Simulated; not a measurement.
# HgPr, LDA: a self-consistent calculation at fixed positions

Program: an electronic-structure code (development build), plane waves with its own PAW datasets. The cell is a known structure type with other elements put in, at an estimated volume. It was generated, and needn't be a real material.

## Input

Lengths are in Å, energies in eV and positions fractional. Keys for the starting density, mixing and convergence are left out.

```yaml
crystal:
  lattice:
    - [3.79722, 0.0, 0.0]
    - [0.0, 3.79722, 0.0]
    - [0.0, 0.0, 3.79722]
  atoms:
    - { symbol: Hg, position: [0.0, 0.0, 0.0] }
    - { symbol: Pr, position: [0.5, 0.5, 0.5] }
kpoints:
  mp_grid: { grid: [5, 5, 5], shift: [0.5, 0.5, 0.5] }
magnetization:
  spin_polarized: false
scf:
  occupations: { method: cold, width: 0.2422 }
  lower_state_search: "off"
hamiltonian:
  pseudopotentials: { kind: paw }
  xc: lda
basis:
  ecutwfc: 420
```

## Result

- Free energy: -20274.7312 eV per cell, -10137.3656 eV per atom (its zero depends on the PAW datasets)
- Energy extrapolated to zero smearing: -20274.6419 eV per cell
- Valence electrons: 33
- k-points at the start of the run: 10
- Spin: not polarised

Electrons near each atom are the smooth valence density's integral over a sphere (radii in Å: Hg 1.40, Pr 1.40). The spheres may overlap, only waves up to 11 Å⁻¹ are summed, and the values aren't ionic charges.

| Atom | Electrons |
|---|---|
| Hg 1 | 18.69 |
| Pr 2 | 10.41 |

Long-wave Fourier components of the smooth valence density, as its integral over the cell times exp(-iG·r), in electrons:

| h k l | d, Å | Re | Im |
|---|---|---|---|
| 0 0 1 | 3.797 | 7.38 | 0.00 |
| 0 1 0 | 3.797 | 7.38 | 0.00 |
| 1 0 0 | 3.797 | 7.38 | 0.00 |
| 0 1 1 | 2.685 | 16.0 | 0.00 |
| 0 1 -1 | 2.685 | 16.0 | 0.00 |
| 1 0 1 | 2.685 | 16.0 | 0.00 |
| 1 0 -1 | 2.685 | 16.0 | 0.00 |
| 1 1 0 | 2.685 | 16.0 | 0.00 |
| 1 -1 0 | 2.685 | 16.0 | 0.00 |
| 1 1 1 | 2.192 | 5.54 | 0.00 |
| 1 1 -1 | 2.192 | 5.54 | 0.00 |
| 1 -1 1 | 2.192 | 5.54 | 0.00 |
| 1 -1 -1 | 2.192 | 5.54 | 0.00 |
| 0 0 2 | 1.899 | 9.13 | 0.00 |

This state isn't known to be the ground state.
